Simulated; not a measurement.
# Cu3Sb2, a composed functional: a self-consistent calculation at fixed positions

Program: an electronic-structure code (development build), plane waves with its own PAW datasets. The cell is a known structure type with other elements put in, at an estimated volume. It was generated, and needn't be a real material.

## Input

Lengths are in Å, energies in eV and positions fractional. Keys for the starting density, mixing and convergence are left out.

```yaml
crystal:
  lattice:
    - [2.19599236, 3.80356741, 0.0]
    - [-2.19599236, 3.80356741, 0.0]
    - [0.0, 0.0, 6.9428523]
  atoms:
    - { symbol: Cu, position: [0.0, 0.0, 0.0], spin: 1.0 }
    - { symbol: Sb, position: [0.3333, 0.3334, 0.235] }
    - { symbol: Sb, position: [0.6667, 0.6666, 0.765] }
    - { symbol: Cu, position: [0.3333, 0.3334, 0.63], spin: -1.0 }
    - { symbol: Cu, position: [0.6667, 0.6666, 0.37], spin: 1.0 }
kpoints:
  mp_grid: { grid: [3, 3, 2], shift: [0, 0, 0] }
magnetization:
  spin_polarized: true
scf:
  occupations: { method: fermi_dirac }
hamiltonian:
  pseudopotentials: { kind: paw }
  xc: { exchange: pbesol, correlation: pbesol, exx: { coeff: 0.378 } }
basis:
  ecutwfc: 420
```

## Result

The hybrid ran on the mesh above. Its free energy and density were then corrected to a 5×5×3 mesh, by adding the change that a PBEsol run showed between the two meshes.

- Free energy: -32699.6193 eV per cell, -6539.9239 eV per atom (its zero depends on the PAW datasets)
- Valence electrons: 87
- k-points at the start of the run: 8
- Spin: collinear
- Total spin moment of the cell: about 1.1 μB

Electrons near each atom are the smooth valence density's integral over a sphere (radii in Å: Cu 1.40, Sb 1.40). The spheres may overlap, only waves up to 11 Å⁻¹ are summed, and the values aren't ionic charges. The spin moments are the program's own, from other spheres that don't overlap.

| Atom | Electrons | Spin moment, μB |
|---|---|---|
| Cu 1 | 18.14 | 0.08 |
| Sb 2 | 12.98 | 0.15 |
| Sb 3 | 12.99 | 0.19 |
| Cu 4 | 18.41 | 0.08 |
| Cu 5 | 18.42 | 0.09 |

Long-wave Fourier components of the smooth valence density, as its integral over the cell times exp(-iG·r), in electrons:

| h k l | d, Å | Re | Im |
|---|---|---|---|
| 0 0 1 | 6.943 | -4.16 | 0.00 |
| 0 1 0 | 3.804 | -10.5 | 0.01 |
| 1 1 0 | 3.804 | -10.4 | -0.01 |
| 1 0 0 | 3.804 | -10.4 | 0.01 |
| 0 0 2 | 3.471 | -5.80 | 0.00 |
| 0 1 1 | 3.336 | 27.5 | 0.00 |
| 0 1 -1 | 3.336 | 22.0 | 0.00 |
| 1 1 1 | 3.336 | 22.0 | 0.00 |
| 1 1 -1 | 3.336 | 27.5 | 0.00 |
| 1 0 1 | 3.336 | 27.5 | 0.00 |
| 1 0 -1 | 3.336 | 22.0 | 0.00 |
| 0 1 2 | 2.564 | -3.92 | 0.00 |
| 0 1 -2 | 2.564 | 47.7 | 0.00 |
| 1 1 2 | 2.564 | 47.7 | 0.00 |

This state isn't known to be the ground state.
